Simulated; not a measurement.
# H, PBE: a self-consistent calculation at fixed positions

Program: an electronic-structure code (development build), plane waves with its own PAW datasets. The system is an isolated atom, molecule or cluster in a periodic box.

## Input

Lengths are in Å, energies in eV and positions fractional. Keys for the starting density, mixing and convergence are left out.

```yaml
crystal:
  lattice:
    - [9.057516, 0.0, 0.0]
    - [0.0, 8.414511, 0.0]
    - [0.0, 0.0, 8.905555]
  atoms:
    - { symbol: H, position: [0.085272, 0.004835, 0.151183] }
kpoints:
  mp_grid: { grid: [1, 1, 1], shift: [0.0, 0.0, 0.0] }
magnetization:
  spin_polarized: false
scf:
  occupations: { method: fermi_dirac }
  lower_state_search: "off"
hamiltonian:
  pseudopotentials: { kind: paw }
  xc: pbe
basis:
  ecutwfc: 420
```

## Result

- Free energy: -12.6259 eV per cell, -12.6259 eV per atom (its zero depends on the PAW datasets)
- Energy extrapolated to zero smearing: -12.5566 eV per cell
- Valence electrons: 1
- k-points at the start of the run: 1
- Spin: not polarised

Electrons near each atom are the smooth valence density's integral over a sphere (radii in Å: H 0.66). The spheres may overlap, only waves up to 11 Å⁻¹ are summed, and the values aren't ionic charges.

| Atom | Electrons |
|---|---|
| H 1 | 0.42 |

Long-wave Fourier components of the smooth valence density, as its integral over the cell times exp(-iG·r), in electrons:

| h k l | d, Å | Re | Im |
|---|---|---|---|
| 1 0 0 | 9.057 | 0.79 | -0.47 |
| 0 0 1 | 8.906 | 0.54 | -0.75 |
| 0 1 0 | 8.415 | 0.91 | -0.03 |
| 1 0 1 | 6.350 | 0.07 | -0.85 |
| 1 0 -1 | 6.350 | 0.78 | 0.34 |
| 1 1 0 | 6.165 | 0.71 | -0.45 |
| 1 -1 0 | 6.165 | 0.74 | -0.41 |
| 0 1 1 | 6.116 | 0.47 | -0.70 |
| 0 1 -1 | 6.116 | 0.51 | 0.67 |
| 1 1 1 | 5.069 | 0.04 | -0.78 |
| 1 1 -1 | 5.069 | 0.73 | 0.29 |
| 1 -1 1 | 5.069 | 0.09 | -0.78 |
| 1 -1 -1 | 5.069 | 0.71 | 0.34 |
| 2 0 0 | 4.529 | 0.35 | -0.65 |

This state isn't known to be the ground state.
